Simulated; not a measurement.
# CuCoP2O7, a composed functional: a self-consistent calculation at fixed positions

Program: an electronic-structure code (development build), plane waves with its own PAW datasets. The cell is strained, with displaced atoms. It was generated, and needn't be a real material.

## Input

Lengths are in Å, energies in eV and positions fractional. Keys for the starting density, mixing and convergence are left out.

```yaml
crystal:
  lattice:
    - [1.709314, -4.198823, -0.171474]
    - [2.564156, 2.250823, 4.249614]
    - [-2.647416, -1.952947, 4.167013]
  atoms:
    - { symbol: Cu, position: [0.727561, 0.916948, 0.525789] }
    - { symbol: Co, position: [0.725474, 0.289956, 0.909983] }
    - { symbol: P, position: [0.321457, 0.407929, 0.421084] }
    - { symbol: P, position: [0.126982, 0.794375, 0.014043] }
    - { symbol: O, position: [0.010088, 0.254845, 0.5947] }
    - { symbol: O, position: [0.486273, 0.265996, 0.255934] }
    - { symbol: O, position: [0.505208, 0.544702, 0.577379] }
    - { symbol: O, position: [0.222272, 0.534724, 0.150309] }
    - { symbol: O, position: [0.451812, 0.994683, 0.84127] }
    - { symbol: O, position: [0.963486, 0.660361, 0.87042] }
    - { symbol: O, position: [0.946137, 0.973345, 0.143773] }
kpoints:
  mp_grid: { grid: [4, 4, 4], shift: [0.0, 0.5, 0.0] }
magnetization:
  spin_polarized: false
scf:
  occupations: { method: fermi_dirac, width: 0.0316 }
  lower_state_search: "off"
hamiltonian:
  pseudopotentials: { kind: paw }
  xc: { exchange: { b88: 0.39, rpw86: 0.61 }, correlation: pbesol }
basis:
  ecutwfc: 420
```

## Result

- Free energy: -17340.8413 eV per cell, -1576.4401 eV per atom (its zero depends on the PAW datasets)
- Energy extrapolated to zero smearing: -17340.8255 eV per cell
- Valence electrons: 88
- k-points at the start of the run: 32
- Spin: not polarised

Electrons near each atom are the smooth valence density's integral over a sphere (radii in Å: Cu 1.40, Co 1.39, P 1.39, O 0.95). The spheres may overlap, only waves up to 11 Å⁻¹ are summed, and the values aren't ionic charges.

| Atom | Electrons |
|---|---|
| Cu 1 | 18.42 |
| Co 2 | 16.58 |
| P 3 | 9.99 |
| P 4 | 9.66 |
| O 5 | 5.91 |
| O 6 | 5.90 |
| O 7 | 5.97 |
| O 8 | 6.01 |
| O 9 | 5.81 |
| O 10 | 6.15 |
| O 11 | 5.75 |

Long-wave Fourier components of the smooth valence density, as its integral over the cell times exp(-iG·r), in electrons:

| h k l | d, Å | Re | Im |
|---|---|---|---|
| 0 1 0 | 5.111 | 5.90 | -7.21 |
| 0 0 1 | 5.082 | -0.04 | 8.96 |
| 1 0 0 | 4.334 | -3.06 | 21.6 |
| 0 1 1 | 4.199 | -7.76 | -6.38 |
| 1 -1 0 | 3.862 | -3.30 | 9.13 |
| 1 0 1 | 3.649 | -5.79 | -6.06 |
| 0 1 -1 | 3.206 | -9.41 | -9.93 |
| 1 -1 -1 | 3.126 | -24.4 | -13.6 |
| 1 0 -1 | 3.031 | 18.3 | -4.75 |
| 1 -1 1 | 3.026 | -21.3 | -36.1 |
| 1 1 0 | 2.936 | 4.96 | 19.1 |
| 1 1 1 | 2.916 | 26.2 | -4.93 |
| 0 2 1 | 2.571 | -11.2 | -13.1 |
| 0 1 2 | 2.560 | 14.9 | 2.41 |

This state isn't known to be the ground state.
